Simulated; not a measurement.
# Br2Ba2H2, a composed functional: a self-consistent calculation at fixed positions

Program: an electronic-structure code (development build), plane waves with its own PAW datasets. The cell matches entry 1534959 of the Crystallography Open Database, at 1.033 times its volume per atom.

## Input

Lengths are in Å, energies in eV and positions fractional. Keys for the starting density, mixing and convergence are left out.

```yaml
crystal:
  lattice:
    - [4.581524, 0.0, 0.0]
    - [0.0, 4.581524, 0.0]
    - [0.0, 0.0, 7.470755]
  atoms:
    - { symbol: Br, position: [0.25, 0.25, 0.6556] }
    - { symbol: Br, position: [0.75, 0.75, 0.3444] }
    - { symbol: Ba, position: [0.25, 0.25, 0.196] }
    - { symbol: Ba, position: [0.75, 0.75, 0.804] }
    - { symbol: H, position: [0.75, 0.25, 0.0] }
    - { symbol: H, position: [0.25, 0.75, 0.0] }
kpoints:
  mp_grid: { grid: [4, 4, 3], shift: [0.5, 0.5, 0.0] }
magnetization:
  spin_polarized: false
scf:
  occupations: { method: fermi_dirac, width: 0.0369 }
  lower_state_search: "off"
hamiltonian:
  pseudopotentials: { kind: paw }
  xc: { exchange: r2scan, correlation: pbe }
basis:
  ecutwfc: 500
```

## Result

- Free energy: -17555.0347 eV per cell, -2925.8391 eV per atom (its zero depends on the PAW datasets)
- Energy extrapolated to zero smearing: -17555.0347 eV per cell
- Valence electrons: 36
- k-points at the start of the run: 6
- Spin: not polarised

Electrons near each atom are the smooth valence density's integral over a sphere (radii in Å: Br 1.40, Ba 1.40, H 0.66). The spheres may overlap, only waves up to 11 Å⁻¹ are summed, and the values aren't ionic charges.

| Atom | Electrons |
|---|---|
| Br 1 | 6.15 |
| Br 2 | 6.15 |
| Ba 3 | 7.31 |
| Ba 4 | 7.31 |
| H 5 | 0.64 |
| H 6 | 0.64 |

Long-wave Fourier components of the smooth valence density, as its integral over the cell times exp(-iG·r), in electrons:

| h k l | d, Å | Re | Im |
|---|---|---|---|
| 0 0 1 | 7.471 | 0.58 | 0.00 |
| 0 1 1 | 3.906 | -2.40 | 0.00 |
| 0 1 -1 | 3.906 | 2.40 | 0.00 |
| 1 0 1 | 3.906 | -2.40 | 0.00 |
| 1 0 -1 | 3.906 | 2.40 | 0.00 |
| 0 0 2 | 3.735 | -8.48 | 0.00 |
| 1 1 0 | 3.240 | -12.6 | 0.00 |
| 1 -1 0 | 3.240 | 12.6 | 0.00 |
| 1 1 1 | 2.972 | 2.66 | 0.00 |
| 1 1 -1 | 2.972 | 2.66 | 0.00 |
| 1 -1 1 | 2.972 | -2.66 | 0.00 |
| 1 -1 -1 | 2.972 | -2.66 | 0.00 |
| 0 1 2 | 2.895 | -9.02 | 0.00 |
| 0 1 -2 | 2.895 | 9.02 | 0.00 |

This state isn't known to be the ground state.
